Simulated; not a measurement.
# S2F2Nd2, revPBE0: a self-consistent calculation at fixed positions

Program: an electronic-structure code (development build), plane waves with its own PAW datasets. The cell matches entry 1532166 of the Crystallography Open Database, at 1.049 times its volume per atom.

## Input

Lengths are in Å, energies in eV and positions fractional. Keys for the starting density, mixing and convergence are left out.

```yaml
crystal:
  lattice:
    - [4.001947, 0.0, 0.0]
    - [0.0, 4.001947, 0.0]
    - [0.0, 0.0, 7.026495]
  atoms:
    - { symbol: S, position: [0.25, 0.25, 0.6486] }
    - { symbol: S, position: [0.75, 0.75, 0.3514] }
    - { symbol: F, position: [0.75, 0.25, 0.0] }
    - { symbol: F, position: [0.25, 0.75, 0.0] }
    - { symbol: Nd, position: [0.25, 0.25, 0.23007], spin: 3.0 }
    - { symbol: Nd, position: [0.75, 0.75, 0.76993], spin: 3.0 }
kpoints:
  mp_grid: { grid: [5, 5, 3], shift: [0, 0, 0] }
magnetization:
  spin_polarized: true
scf:
  occupations: { method: fermi_dirac }
hamiltonian:
  pseudopotentials: { kind: paw }
  xc: revpbe0
basis:
  ecutwfc: 420
```

## Result

- Free energy: -18117.4727 eV per cell, -3019.5788 eV per atom (its zero depends on the PAW datasets)
- Energy extrapolated to zero smearing: -18117.4727 eV per cell
- Valence electrons: 54
- k-points at the start of the run: 12
- Spin: collinear
- Total spin moment of the cell: about 6.0 μB

Electrons near each atom are the smooth valence density's integral over a sphere (radii in Å: S 1.32, F 0.96, Nd 1.40). The spheres may overlap, only waves up to 11 Å⁻¹ are summed, and the values aren't ionic charges. The spin moments are the program's own, from other spheres that don't overlap.

| Atom | Electrons | Spin moment, μB |
|---|---|---|
| S 1 | 5.42 | -0.04 |
| S 2 | 5.42 | -0.04 |
| F 3 | 6.76 | 0.00 |
| F 4 | 6.76 | 0.00 |
| Nd 5 | 11.26 | 2.95 |
| Nd 6 | 11.26 | 2.95 |

Long-wave Fourier components of the smooth valence density, as its integral over the cell times exp(-iG·r), in electrons:

| h k l | d, Å | Re | Im |
|---|---|---|---|
| 0 0 1 | 7.027 | 10.0 | 0.00 |
| 0 0 2 | 3.513 | -5.12 | 0.00 |
| 0 1 1 | 3.478 | -9.64 | 0.00 |
| 0 1 -1 | 3.478 | 9.64 | 0.00 |
| 1 0 1 | 3.478 | -9.64 | 0.00 |
| 1 0 -1 | 3.478 | 9.64 | 0.00 |
| 1 1 0 | 2.830 | -6.16 | 0.00 |
| 1 -1 0 | 2.830 | 6.16 | 0.00 |
| 0 1 2 | 2.640 | -6.64 | 0.00 |
| 0 1 -2 | 2.640 | 6.64 | 0.00 |
| 1 0 2 | 2.640 | -6.64 | 0.00 |
| 1 0 -2 | 2.640 | 6.64 | 0.00 |
| 1 1 1 | 2.625 | 11.3 | 0.01 |
| 1 1 -1 | 2.625 | 11.3 | -0.01 |

This state isn't known to be the ground state. A hybrid can settle in a wrong state on a partly filled d or f shell, so these values are doubtful.
